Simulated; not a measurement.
# Rh3La, a composed functional: a self-consistent calculation at fixed positions

Program: an electronic-structure code (development build), plane waves with its own PAW datasets. The cell is a known structure type with other elements put in, at an estimated volume. It was generated, and needn't be a real material.

## Input

Lengths are in Å, energies in eV and positions fractional. Keys for the starting density, mixing and convergence are left out.

```yaml
crystal:
  lattice:
    - [4.108644, 0.0, 0.0]
    - [0.0, 4.108644, 0.0]
    - [0.0, 0.0, 4.108644]
  atoms:
    - { symbol: Rh, position: [0.0, 0.5, 0.5] }
    - { symbol: Rh, position: [0.5, 0.0, 0.5] }
    - { symbol: Rh, position: [0.5, 0.5, 0.0] }
    - { symbol: La, position: [0.0, 0.0, 0.0] }
kpoints:
  mp_grid: { grid: [3, 3, 3], shift: [0, 0, 0] }
magnetization:
  spin_polarized: false
scf:
  occupations: { method: gaussian, width: 0.0218 }
hamiltonian:
  pseudopotentials: { kind: paw }
  xc: { preset: r2scan0, exx: 0.391 }
basis:
  ecutwfc: 500
```

## Result

The hybrid ran on the mesh above. Its free energy and density were then corrected to a 5×5×5 mesh, by adding the change that an r2SCAN run showed between the two meshes.

- Free energy: -25504.7322 eV per cell, -6376.1831 eV per atom (its zero depends on the PAW datasets)
- Valence electrons: 62
- k-points at the start of the run: 4
- Spin: not polarised

Electrons near each atom are the smooth valence density's integral over a sphere (radii in Å: Rh 1.40, La 1.40). The spheres may overlap, only waves up to 11 Å⁻¹ are summed, and the values aren't ionic charges.

| Atom | Electrons |
|---|---|
| Rh 1 | 16.34 |
| Rh 2 | 16.34 |
| Rh 3 | 16.34 |
| La 4 | 8.42 |

Long-wave Fourier components of the smooth valence density, as the integral over the cell of the density times exp(-iG·r), in electrons:

| h k l | d, Å | Re | Im |
|---|---|---|---|
| 0 0 1 | 4.109 | -7.09 | 0.00 |
| 0 1 0 | 4.109 | -7.09 | 0.00 |
| 1 0 0 | 4.109 | -7.09 | 0.00 |
| 0 1 1 | 2.905 | -6.71 | 0.00 |
| 0 1 -1 | 2.905 | -6.71 | 0.00 |
| 1 0 1 | 2.905 | -6.71 | 0.00 |
| 1 0 -1 | 2.905 | -6.71 | 0.00 |
| 1 1 0 | 2.905 | -6.71 | 0.00 |
| 1 -1 0 | 2.905 | -6.71 | 0.00 |
| 1 1 1 | 2.372 | 27.8 | 0.00 |
| 1 1 -1 | 2.372 | 27.8 | 0.00 |
| 1 -1 1 | 2.372 | 27.8 | 0.00 |
| 1 -1 -1 | 2.372 | 27.8 | 0.00 |
| 0 0 2 | 2.054 | 22.4 | 0.00 |

This state isn't known to be the ground state.
